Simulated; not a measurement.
# ReMnCl6Hg2, PBE +U: a self-consistent calculation at fixed positions

Program: an electronic-structure code (development build), plane waves with its own PAW datasets. The cell is a crystal's, with a point defect. It was generated, and needn't be a real material.

## Input

Lengths are in Å, energies in eV and positions fractional. Keys for the starting density, mixing and convergence are left out.

```yaml
crystal:
  lattice:
    - [3.316216, 6.02958, -0.18148]
    - [-3.383612, 6.068491, -0.056778]
    - [-0.104743, -0.115542, 5.768655]
  symmetry: { detect: false, time_reversal: true }
  atoms:
    - { symbol: Re, position: [0.003796, 0.016056, 0.956842], spin: 2.0 }
    - { symbol: Mn, position: [0.958987, 0.016214, 0.459241], spin: 4.5 }
    - { symbol: Cl, position: [0.183509, 0.15943, 0.2454] }
    - { symbol: Cl, position: [0.849839, 0.351331, 0.794101] }
    - { symbol: Cl, position: [0.630426, 0.182119, 0.294258] }
    - { symbol: Cl, position: [0.809158, 0.88039, 0.746264] }
    - { symbol: Cl, position: [0.114889, 0.668985, 0.284968] }
    - { symbol: Cl, position: [0.297367, 0.895697, 0.797157] }
    - { symbol: Hg, position: [0.290105, 0.365444, 0.763214] }
    - { symbol: Hg, position: [0.633371, 0.687729, 0.245328] }
kpoints:
  mp_grid: { grid: [3, 3, 3], shift: [0.5, 0.5, 0.0] }
magnetization:
  spin_polarized: true
  magnetic_field: 5.98
scf:
  occupations: { method: fermi_dirac, width: 0.1005 }
  lower_state_search: standard
hamiltonian:
  pseudopotentials: { kind: paw }
  xc: pbe
  hubbard:
    projectors: all-electron-ortho-atomic
    sites:
      - { species: Mn, l: d, u_eff: 5.67 }
      - { species: Re, l: d, u_eff: 3.52 }
total_charge: -1
basis:
  ecutwfc: 420
```

## Result

- Free energy: -48861.0004 eV per cell, -4886.1000 eV per atom (its zero depends on the PAW datasets)
- Energy extrapolated to zero smearing: -48861.0002 eV per cell
- Valence electrons: 113
- k-points at the start of the run: 14
- Spin: collinear
- Total spin moment of the cell: about 3.0 μB

Electrons near each atom are the smooth valence density's integral over a sphere (radii in Å: Re 1.40, Mn 1.40, Cl 1.28, Hg 1.40). The spheres may overlap, only waves up to 11 Å⁻¹ are summed, and the values aren't ionic charges. The spin moments are the program's own, from other spheres that don't overlap.

| Atom | Electrons | Spin moment, μB |
|---|---|---|
| Re 1 | 14.16 | -0.83 |
| Mn 2 | 14.43 | 4.04 |
| Cl 3 | 6.27 | 0.01 |
| Cl 4 | 6.41 | -0.02 |
| Cl 5 | 6.38 | 0.04 |
| Cl 6 | 6.38 | 0.00 |
| Cl 7 | 6.28 | 0.03 |
| Cl 8 | 6.65 | -0.10 |
| Hg 9 | 18.56 | -0.01 |
| Hg 10 | 18.57 | -0.01 |

Long-wave Fourier components of the smooth valence density, as its integral over the cell times exp(-iG·r), in electrons:

| h k l | d, Å | Re | Im |
|---|---|---|---|
| 1 1 0 | 6.045 | 10.1 | -0.06 |
| 0 1 0 | 5.889 | 15.4 | -1.87 |
| 1 0 0 | 5.827 | 15.8 | -1.17 |
| 0 0 1 | 5.762 | 1.56 | -0.39 |
| 1 1 -1 | 4.257 | 14.8 | -6.75 |
| 1 0 -1 | 4.207 | -20.3 | -12.3 |
| 0 1 1 | 4.146 | 17.2 | -2.81 |
| 0 1 -1 | 4.092 | -21.3 | 1.79 |
| 1 1 1 | 4.090 | -18.8 | -8.47 |
| 1 0 1 | 3.995 | 17.8 | 2.25 |
| 1 2 0 | 3.472 | 39.8 | -4.19 |
| 2 1 0 | 3.434 | 36.7 | 11.7 |
| 1 -1 0 | 3.348 | 37.1 | 11.5 |
| 2 2 0 | 3.022 | -10.1 | -0.33 |

This state isn't known to be the ground state.
